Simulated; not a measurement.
# Yb2Re4, PBE: a self-consistent calculation at fixed positions

Program: an electronic-structure code (development build), plane waves with its own PAW datasets. The cell is a known structure type with other elements put in, at an estimated volume. It was generated, and needn't be a real material.

## Input

Lengths are in Å, energies in eV and positions fractional. Keys for the starting density, mixing and convergence are left out.

```yaml
crystal:
  lattice:
    - [0.0, 5.95989869, 5.95989869]
    - [2.97994935, 0.0, 2.97994935]
    - [2.97994935, 2.97994935, 0.0]
  atoms:
    - { symbol: Yb, position: [0.0, 0.0, 0.0] }
    - { symbol: Yb, position: [0.5, 0.0, 0.0] }
    - { symbol: Re, position: [0.125, 0.25, 0.25] }
    - { symbol: Re, position: [0.625, 0.25, 0.25] }
    - { symbol: Re, position: [0.375, 0.75, 0.75] }
    - { symbol: Re, position: [0.875, 0.75, 0.75] }
kpoints:
  mp_grid: { grid: [3, 5, 5], shift: [0.0, 0.0, 0.0] }
magnetization:
  spin_polarized: false
scf:
  occupations: { method: fermi_dirac }
hamiltonian:
  pseudopotentials: { kind: paw }
  xc: pbe
basis:
  ecutwfc: 420
```

## Result

- Free energy: -71050.0406 eV per cell, -11841.6734 eV per atom (its zero depends on the PAW datasets)
- Energy extrapolated to zero smearing: -71049.8941 eV per cell
- Valence electrons: 108
- k-points at the start of the run: 24
- Spin: not polarised

Electrons near each atom are the smooth valence density's integral over a sphere (radii in Å: Yb 1.40, Re 1.40). The spheres may overlap, only waves up to 11 Å⁻¹ are summed, and the values aren't ionic charges.

| Atom | Electrons |
|---|---|
| Yb 1 | 23.26 |
| Yb 2 | 23.26 |
| Re 3 | 13.79 |
| Re 4 | 13.79 |
| Re 5 | 13.79 |
| Re 6 | 13.79 |

Long-wave Fourier components of the smooth valence density, as its integral over the cell times exp(-iG·r), in electrons:

| h k l | d, Å | Re | Im |
|---|---|---|---|
| 2 1 1 | 3.441 | 35.5 | 0.00 |
| 0 1 0 | 3.441 | 35.5 | 0.00 |
| 0 0 1 | 3.441 | 35.5 | 0.00 |
| 2 0 0 | 3.441 | 35.5 | 0.00 |
| 0 1 1 | 2.980 | 0.17 | 0.00 |
| 2 0 1 | 2.980 | 0.18 | 0.00 |
| 2 1 0 | 2.980 | 0.18 | 0.00 |
| 2 2 1 | 2.107 | 44.8 | 0.00 |
| 2 1 2 | 2.107 | 44.8 | 0.00 |
| 0 1 -1 | 2.107 | 44.8 | 0.00 |
| 2 -1 0 | 2.107 | 44.8 | 0.00 |
| 4 1 1 | 2.107 | 44.8 | 0.00 |
| 2 0 -1 | 2.107 | 44.8 | 0.00 |
| 2 2 0 | 1.797 | 20.4 | 0.00 |

This state isn't known to be the ground state.
